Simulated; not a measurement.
# OsNa, revPBE with spin-orbit coupling: a self-consistent calculation at fixed positions

Program: an electronic-structure code (development build), plane waves with its own PAW datasets. The cell is a known structure type with other elements put in, at an estimated volume. It was generated, and needn't be a real material.

## Input

Lengths are in Å, energies in eV and positions fractional. Keys for the starting density, mixing and convergence are left out.

```yaml
crystal:
  lattice:
    - [3.30783059, 0.0, 0.0]
    - [0.0, 3.30783059, 0.0]
    - [0.0, 0.0, 3.30783059]
  atoms:
    - { symbol: Os, position: [0.5, 0.5, 0.5], spin: 2, spin_axis: [1.0, 0.0, 0.0] }
    - { symbol: Na, position: [0.0, 0.0, 0.0] }
kpoints:
  mp_grid: { grid: [5, 5, 5], shift: [0.5, 0.5, 0.5] }
magnetization:
  noncollinear: true
  spin_orbit: true
scf:
  occupations: { method: fermi_dirac }
hamiltonian:
  pseudopotentials: { kind: paw_fr }
  xc: revpbe
basis:
  ecutwfc: 420
```

## Result

- Free energy: -12907.7849 eV per cell, -6453.8924 eV per atom (its zero depends on the PAW datasets)
- Energy extrapolated to zero smearing: -12907.7482 eV per cell
- Valence electrons: 25
- k-points at the start of the run: 18
- Spin: spinor wavefunctions
- Total spin moment of the cell: about (1.6, 0.0, 0.0) μB

Electrons near each atom are the smooth valence density's integral over a sphere (radii in Å: Os 1.40, Na 1.40). The spheres may overlap, only waves up to 11 Å⁻¹ are summed, and the values aren't ionic charges. The spin moments are the program's own, under a smooth weight round each atom that overlaps its neighbours', so an atom can show some of a neighbour's spin and they needn't add up to the total.

| Atom | Electrons | Spin moment (x, y, z), μB |
|---|---|---|
| Os 1 | 14.38 | 1.20, 0.00, 0.00 |
| Na 2 | 8.70 | 0.04, 0.00, 0.00 |

Long-wave Fourier components of the smooth valence density, as its integral over the cell times exp(-iG·r), in electrons:

| h k l | d, Å | Re | Im |
|---|---|---|---|
| 0 0 1 | 3.308 | -2.97 | 0.00 |
| 0 1 0 | 3.308 | -2.97 | 0.00 |
| 1 0 0 | 3.308 | -2.97 | 0.00 |
| 0 1 1 | 2.339 | 12.5 | 0.00 |
| 0 1 -1 | 2.339 | 12.5 | 0.00 |
| 1 0 1 | 2.339 | 12.5 | 0.00 |
| 1 0 -1 | 2.339 | 12.5 | 0.00 |
| 1 1 0 | 2.339 | 12.5 | 0.00 |
| 1 -1 0 | 2.339 | 12.5 | 0.00 |
| 1 1 1 | 1.910 | 0.46 | 0.00 |
| 1 1 -1 | 1.910 | 0.46 | 0.00 |
| 1 -1 1 | 1.910 | 0.46 | 0.00 |
| 1 -1 -1 | 1.910 | 0.46 | 0.00 |
| 0 0 2 | 1.654 | 7.97 | 0.00 |

This state isn't known to be the ground state.
